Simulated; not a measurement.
# As6Zn6Pr2, PBE: a self-consistent calculation at fixed positions

Program: an electronic-structure code (development build), plane waves with its own PAW datasets. The cell is a known structure type with other elements put in, then strained and with its atoms displaced. It was generated, and needn't be a real material.

## Input

Lengths are in Å, energies in eV and positions fractional. Keys for the starting density, mixing and convergence are left out.

```yaml
crystal:
  lattice:
    - [2.02967, 3.456199, 0.013797]
    - [-2.047833, 3.466685, -0.042838]
    - [0.279696, -0.082805, 20.483346]
  atoms:
    - { symbol: As, position: [0.341034, 0.325875, 0.587799] }
    - { symbol: As, position: [0.670353, 0.671833, 0.088172] }
    - { symbol: As, position: [0.335751, 0.324817, 0.91105] }
    - { symbol: As, position: [0.670959, 0.664873, 0.412042] }
    - { symbol: Zn, position: [0.329037, 0.332914, 0.133439] }
    - { symbol: Zn, position: [0.678406, 0.65886, 0.632749] }
    - { symbol: Zn, position: [0.339664, 0.329635, 0.366402] }
    - { symbol: Zn, position: [0.668835, 0.656547, 0.868442] }
    - { symbol: Zn, position: [0.330494, 0.336555, 0.749355] }
    - { symbol: Zn, position: [0.669083, 0.65798, 0.250174] }
    - { symbol: As, position: [0.329641, 0.340638, 0.250042] }
    - { symbol: As, position: [0.664405, 0.664518, 0.749985] }
    - { symbol: Pr, position: [0.000174, 0.005987, 0.000972] }
    - { symbol: Pr, position: [0.015847, 0.991668, 0.501683] }
kpoints:
  mp_grid: { grid: [5, 5, 1], shift: [0.5, 0.5, 0.5] }
magnetization:
  spin_polarized: false
scf:
  occupations: { method: fermi_dirac }
  lower_state_search: "off"
hamiltonian:
  pseudopotentials: { kind: paw }
  xc: pbe
basis:
  ecutwfc: 420
```

## Result

- Free energy: -62926.0673 eV per cell, -4494.7191 eV per atom (its zero depends on the PAW datasets)
- Energy extrapolated to zero smearing: -62925.6078 eV per cell
- Valence electrons: 188
- k-points at the start of the run: 13
- Spin: not polarised

Electrons near each atom are the smooth valence density's integral over a sphere (radii in Å: As 1.40, Zn 1.40, Pr 1.40). The spheres may overlap, only waves up to 11 Å⁻¹ are summed, and the values aren't ionic charges.

| Atom | Electrons |
|---|---|
| As 1 | 14.30 |
| As 2 | 14.29 |
| As 3 | 14.29 |
| As 4 | 14.27 |
| Zn 5 | 11.37 |
| Zn 6 | 11.37 |
| Zn 7 | 11.36 |
| Zn 8 | 11.37 |
| Zn 9 | 11.50 |
| Zn 10 | 11.50 |
| As 11 | 14.46 |
| As 12 | 14.44 |
| Pr 13 | 10.45 |
| Pr 14 | 10.46 |

Long-wave Fourier components of the smooth valence density, as its integral over the cell times exp(-iG·r), in electrons:

| h k l | d, Å | Re | Im |
|---|---|---|---|
| 0 0 1 | 20.477 | -0.06 | -0.03 |
| 0 0 2 | 10.239 | -6.94 | -0.37 |
| 0 0 3 | 6.826 | 0.00 | 0.57 |
| 0 0 4 | 5.119 | -6.36 | -0.43 |
| 0 0 5 | 4.095 | -0.80 | 0.40 |
| 0 1 0 | 3.520 | -47.6 | -0.95 |
| 1 0 0 | 3.505 | -46.2 | 0.17 |
| 0 1 -1 | 3.486 | 6.15 | -0.59 |
| 1 0 1 | 3.466 | -6.38 | -0.05 |
| 1 1 0 | 3.461 | -46.8 | -0.73 |
| 0 1 1 | 3.453 | -5.65 | -0.09 |
| 1 0 -1 | 3.443 | 7.00 | 0.46 |
| 1 1 -1 | 3.417 | -7.40 | -0.60 |
| 0 0 6 | 3.413 | -59.2 | -1.31 |

This state isn't known to be the ground state.
